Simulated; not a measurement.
# Tm2Pb6, PBE: a self-consistent calculation at fixed positions

Program: an electronic-structure code (development build), plane waves with its own PAW datasets. The cell matches entry 1522333 of the Crystallography Open Database, at 1.045 times its volume per atom.

## Input

Lengths are in Å, energies in eV and positions fractional. Keys for the starting density, mixing and convergence are left out.

```yaml
crystal:
  lattice:
    - [4.86511618, 0.0, 0.0]
    - [0.0, 4.86511618, 0.0]
    - [0.0, 0.0, 9.73023235]
  atoms:
    - { symbol: Tm, position: [0.0, 0.0, 0.0], spin: 2.0 }
    - { symbol: Tm, position: [0.0, 0.0, 0.5], spin: 2.0 }
    - { symbol: Pb, position: [0.0, 0.5, 0.25] }
    - { symbol: Pb, position: [0.0, 0.5, 0.75] }
    - { symbol: Pb, position: [0.5, 0.0, 0.25] }
    - { symbol: Pb, position: [0.5, 0.0, 0.75] }
    - { symbol: Pb, position: [0.5, 0.5, 0.0] }
    - { symbol: Pb, position: [0.5, 0.5, 0.5] }
kpoints:
  mp_grid: { grid: [4, 4, 2], shift: [0.5, 0.5, 0.0] }
magnetization:
  spin_polarized: true
scf:
  occupations: { method: methfessel_paxton, width: 0.2972 }
hamiltonian:
  pseudopotentials: { kind: paw }
  xc: pbe
basis:
  ecutwfc: 420
```

## Result

- Free energy: -97264.2394 eV per cell, -12158.0299 eV per atom (its zero depends on the PAW datasets)
- Energy extrapolated to zero smearing: -97264.2060 eV per cell
- Valence electrons: 130
- k-points at the start of the run: 16 (the crystal's symmetry wasn't imposed)
- Spin: collinear
- Total spin moment of the cell: about 2.3 μB

Electrons near each atom are the smooth valence density's integral over a sphere (radii in Å: Tm 1.40, Pb 1.40). The spheres may overlap, only waves up to 11 Å⁻¹ are summed, and the values aren't ionic charges. The spin moments are the program's own, from other spheres that don't overlap.

| Atom | Electrons | Spin moment, μB |
|---|---|---|
| Tm 1 | 20.78 | 1.23 |
| Tm 2 | 20.78 | 1.23 |
| Pb 3 | 12.04 | -0.02 |
| Pb 4 | 12.04 | -0.02 |
| Pb 5 | 12.04 | -0.02 |
| Pb 6 | 12.04 | -0.02 |
| Pb 7 | 12.05 | -0.01 |
| Pb 8 | 12.05 | -0.01 |

Long-wave Fourier components of the smooth valence density, as its integral over the cell times exp(-iG·r), in electrons:

| h k l | d, Å | Re | Im |
|---|---|---|---|
| 0 1 0 | 4.865 | 17.2 | 0.00 |
| 1 0 0 | 4.865 | 17.2 | 0.00 |
| 0 0 2 | 4.865 | 17.3 | 0.00 |
| 1 1 0 | 3.440 | 16.7 | 0.00 |
| 1 -1 0 | 3.440 | 16.7 | 0.00 |
| 0 1 2 | 3.440 | 16.7 | 0.00 |
| 0 1 -2 | 3.440 | 16.7 | 0.00 |
| 1 0 2 | 3.440 | 16.7 | 0.00 |
| 1 0 -2 | 3.440 | 16.7 | 0.00 |
| 1 1 2 | 2.809 | 71.9 | 0.00 |
| 1 1 -2 | 2.809 | 71.9 | 0.00 |
| 1 -1 2 | 2.809 | 71.9 | 0.00 |
| 1 -1 -2 | 2.809 | 71.9 | 0.00 |
| 0 2 0 | 2.433 | 62.2 | 0.00 |

This state isn't known to be the ground state. An open f shell has many self-consistent states, and a run often ends in a higher one.
